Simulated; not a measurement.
# In4Pr2Si4, PBEsol: a self-consistent calculation at fixed positions

Program: an electronic-structure code (development build), plane waves with its own PAW datasets. The cell is a known structure type with other elements put in, at an estimated volume. It was generated, and needn't be a real material.

## Input

Lengths are in Å, energies in eV and positions fractional. Keys for the starting density, mixing and convergence are left out.

```yaml
crystal:
  lattice:
    - [0.0, 9.285798, 0.0]
    - [4.642899, 0.0, 0.0]
    - [2.32145, 2.32145, -5.585578]
  atoms:
    - { symbol: In, position: [0.375, 0.25, 0.5], spin: 0.0 }
    - { symbol: In, position: [0.875, 0.25, 0.5], spin: 0.0 }
    - { symbol: In, position: [0.125, 0.75, 0.5], spin: 0.0 }
    - { symbol: In, position: [0.625, 0.75, 0.5], spin: 0.0 }
    - { symbol: Pr, position: [0.0, 0.0, 0.0], spin: 2.0 }
    - { symbol: Pr, position: [0.5, 0.0, 0.0], spin: 2.0 }
    - { symbol: Si, position: [0.19405, 0.3881, 0.2238], spin: 0.0 }
    - { symbol: Si, position: [0.69405, 0.3881, 0.2238], spin: 0.0 }
    - { symbol: Si, position: [0.30595, 0.6119, 0.7762], spin: 0.0 }
    - { symbol: Si, position: [0.80595, 0.6119, 0.7762], spin: 0.0 }
kpoints:
  mp_grid: { grid: [2, 4, 3], shift: [0.0, 0.0, 0.0] }
magnetization:
  spin_polarized: true
  magnetic_field: -5.39
scf:
  occupations: { method: cold, width: 0.0715 }
hamiltonian:
  pseudopotentials: { kind: paw }
  xc: pbesol
basis:
  ecutwfc: 420
```

## Result

- Free energy: -38271.4242 eV per cell, -3827.1424 eV per atom (its zero depends on the PAW datasets)
- Energy extrapolated to zero smearing: -38271.4285 eV per cell
- Valence electrons: 94
- k-points at the start of the run: 14
- Spin: collinear
- Total spin moment of the cell: about -5.2 μB

Electrons near each atom are the smooth valence density's integral over a sphere (radii in Å: In 1.40, Pr 1.40, Si 1.40). The spheres may overlap, only waves up to 11 Å⁻¹ are summed, and the values aren't ionic charges. The spin moments are the program's own, from other spheres that don't overlap.

| Atom | Electrons | Spin moment, μB |
|---|---|---|
| In 1 | 11.54 | 0.00 |
| In 2 | 11.54 | 0.00 |
| In 3 | 11.54 | 0.00 |
| In 4 | 11.54 | 0.00 |
| Pr 5 | 10.38 | -2.41 |
| Pr 6 | 10.38 | -2.41 |
| Si 7 | 3.20 | 0.01 |
| Si 8 | 3.20 | 0.01 |
| Si 9 | 3.20 | 0.01 |
| Si 10 | 3.20 | 0.01 |

Long-wave Fourier components of the smooth valence density, as its integral over the cell times exp(-iG·r), in electrons:

| h k l | d, Å | Re | Im |
|---|---|---|---|
| 0 0 1 | 5.586 | -21.9 | 0.00 |
| 2 0 1 | 4.287 | 9.87 | 0.00 |
| 0 1 0 | 4.287 | 9.91 | 0.00 |
| 0 1 1 | 4.287 | 9.87 | 0.00 |
| 2 0 0 | 4.287 | 9.91 | 0.00 |
| 2 1 1 | 3.283 | -14.6 | 0.00 |
| 2 -1 0 | 3.283 | -14.6 | 0.00 |
| 2 0 2 | 2.905 | 12.7 | 0.00 |
| 0 1 2 | 2.905 | 12.7 | 0.00 |
| 0 1 -1 | 2.905 | 12.7 | 0.00 |
| 2 0 -1 | 2.905 | 12.7 | 0.00 |
| 2 1 2 | 2.830 | 39.5 | 0.00 |
| 2 -1 1 | 2.830 | 39.5 | 0.00 |
| 2 1 0 | 2.830 | 39.5 | 0.00 |

This state isn't known to be the ground state. An open f shell has many self-consistent states, and a run often ends in a higher one.
